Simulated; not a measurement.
# RbI3Al, a composed functional: a self-consistent calculation at fixed positions

Program: an electronic-structure code (development build), plane waves with its own PAW datasets. The cell is a known structure type with other elements put in, then strained and with its atoms displaced. It was generated, and needn't be a real material.

## Input

Lengths are in Å, energies in eV and positions fractional. Keys for the starting density, mixing and convergence are left out.

```yaml
crystal:
  lattice:
    - [5.87079, -0.119218, 0.058509]
    - [-0.119218, 6.032303, -0.139437]
    - [0.058509, -0.139437, 5.934385]
  atoms:
    - { symbol: Rb, position: [0.968376, 0.960781, 0.003117] }
    - { symbol: I, position: [0.036824, 0.532215, 0.473772] }
    - { symbol: I, position: [0.513936, 0.037718, 0.486786] }
    - { symbol: I, position: [0.470143, 0.50412, 0.992044] }
    - { symbol: Al, position: [0.467564, 0.490152, 0.46856] }
kpoints:
  mp_grid: { grid: [3, 3, 3], shift: [0.0, 0.5, 0.0] }
magnetization:
  spin_polarized: false
scf:
  occupations: { method: methfessel_paxton, width: 0.1344 }
  lower_state_search: "off"
hamiltonian:
  pseudopotentials: { kind: paw }
  xc: { exchange: r2scan, correlation: pbe }
basis:
  ecutwfc: 500
```

## Result

- Free energy: -26405.3852 eV per cell, -5281.0770 eV per atom (its zero depends on the PAW datasets)
- Energy extrapolated to zero smearing: -26405.3833 eV per cell
- Valence electrons: 63
- k-points at the start of the run: 14
- Spin: not polarised

Electrons near each atom are the smooth valence density's integral over a sphere (radii in Å: Rb 1.40, I 1.40, Al 1.40). The spheres may overlap, only waves up to 11 Å⁻¹ are summed, and the values aren't ionic charges.

| Atom | Electrons |
|---|---|
| Rb 1 | 7.44 |
| I 2 | 15.17 |
| I 3 | 15.11 |
| I 4 | 15.12 |
| Al 5 | 1.80 |

Long-wave Fourier components of the smooth valence density, as its integral over the cell times exp(-iG·r), in electrons:

| h k l | d, Å | Re | Im |
|---|---|---|---|
| 0 1 0 | 6.024 | -9.89 | 1.50 |
| 0 0 1 | 5.929 | -9.24 | -3.39 |
| 1 0 0 | 5.867 | -9.69 | -3.78 |
| 0 1 -1 | 4.326 | -6.39 | 1.83 |
| 1 -1 0 | 4.288 | -6.17 | 1.07 |
| 1 0 1 | 4.209 | -5.79 | -0.74 |
| 1 0 -1 | 4.132 | -5.17 | 2.25 |
| 0 1 1 | 4.131 | -6.00 | 2.73 |
| 1 1 0 | 4.122 | -4.86 | 14.1 |
| 1 -1 1 | 3.553 | 38.2 | 6.62 |
| 1 1 -1 | 3.414 | 34.3 | -7.42 |
| 1 -1 -1 | 3.401 | 37.3 | 0.30 |
| 1 1 1 | 3.356 | 36.0 | -1.64 |
| 0 2 0 | 3.012 | 32.6 | -7.16 |

This state isn't known to be the ground state.
